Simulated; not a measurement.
# ReF6Tl, r2SCAN: a self-consistent calculation at fixed positions

Program: an electronic-structure code (development build), plane waves with its own PAW datasets. The cell is a known structure type with other elements put in, at an estimated volume. It was generated, and needn't be a real material.

## Input

Lengths are in Å, energies in eV and positions fractional. Keys for the starting density, mixing and convergence are left out.

```yaml
crystal:
  lattice:
    - [4.942428, 0.0, 0.0]
    - [-0.617739, 4.903669, 0.0]
    - [-0.617739, -0.700436, 4.853393]
  atoms:
    - { symbol: Re, position: [0.0, 0.0, 0.0] }
    - { symbol: F, position: [0.717, 0.789, 0.103] }
    - { symbol: F, position: [0.103, 0.717, 0.789] }
    - { symbol: F, position: [0.789, 0.103, 0.717] }
    - { symbol: F, position: [0.283, 0.211, 0.897] }
    - { symbol: F, position: [0.897, 0.283, 0.211] }
    - { symbol: F, position: [0.211, 0.897, 0.283] }
    - { symbol: Tl, position: [0.5, 0.5, 0.5] }
kpoints:
  mp_grid: { grid: [4, 4, 4], shift: [0.5, 0.5, 0.5] }
magnetization:
  spin_polarized: false
scf:
  occupations: { method: fermi_dirac }
  lower_state_search: "off"
hamiltonian:
  pseudopotentials: { kind: paw }
  xc: r2scan
basis:
  ecutwfc: 500
```

## Result

- Free energy: -27197.3862 eV per cell, -3399.6733 eV per atom (its zero depends on the PAW datasets)
- Energy extrapolated to zero smearing: -27197.2263 eV per cell
- Valence electrons: 70
- k-points at the start of the run: 12
- Spin: not polarised

Electrons near each atom are the smooth valence density's integral over a sphere (radii in Å: Re 1.40, F 0.96, Tl 1.40). The spheres may overlap, only waves up to 11 Å⁻¹ are summed, and the values aren't ionic charges.

| Atom | Electrons |
|---|---|
| Re 1 | 15.83 |
| F 2 | 6.83 |
| F 3 | 6.83 |
| F 4 | 6.83 |
| F 5 | 6.83 |
| F 6 | 6.83 |
| F 7 | 6.83 |
| Tl 8 | 11.11 |

Long-wave Fourier components of the smooth valence density, as its integral over the cell times exp(-iG·r), in electrons:

| h k l | d, Å | Re | Im |
|---|---|---|---|
| 0 1 0 | 4.853 | 12.1 | 0.00 |
| 1 0 0 | 4.853 | 12.1 | 0.00 |
| 0 0 1 | 4.853 | 12.1 | 0.00 |
| 0 1 -1 | 3.707 | 15.0 | 0.00 |
| 1 -1 0 | 3.707 | 15.0 | 0.00 |
| 1 0 -1 | 3.707 | 15.0 | 0.00 |
| 1 1 0 | 3.210 | 18.2 | 0.00 |
| 0 1 1 | 3.210 | 18.2 | 0.00 |
| 1 0 1 | 3.210 | 18.2 | 0.00 |
| 1 1 -1 | 2.946 | 7.72 | 0.00 |
| 1 -1 1 | 2.946 | 7.72 | 0.00 |
| 1 -1 -1 | 2.946 | 7.72 | 0.00 |
| 1 1 1 | 2.471 | -21.7 | 0.00 |
| 0 2 0 | 2.427 | -2.92 | 0.00 |

This state isn't known to be the ground state.
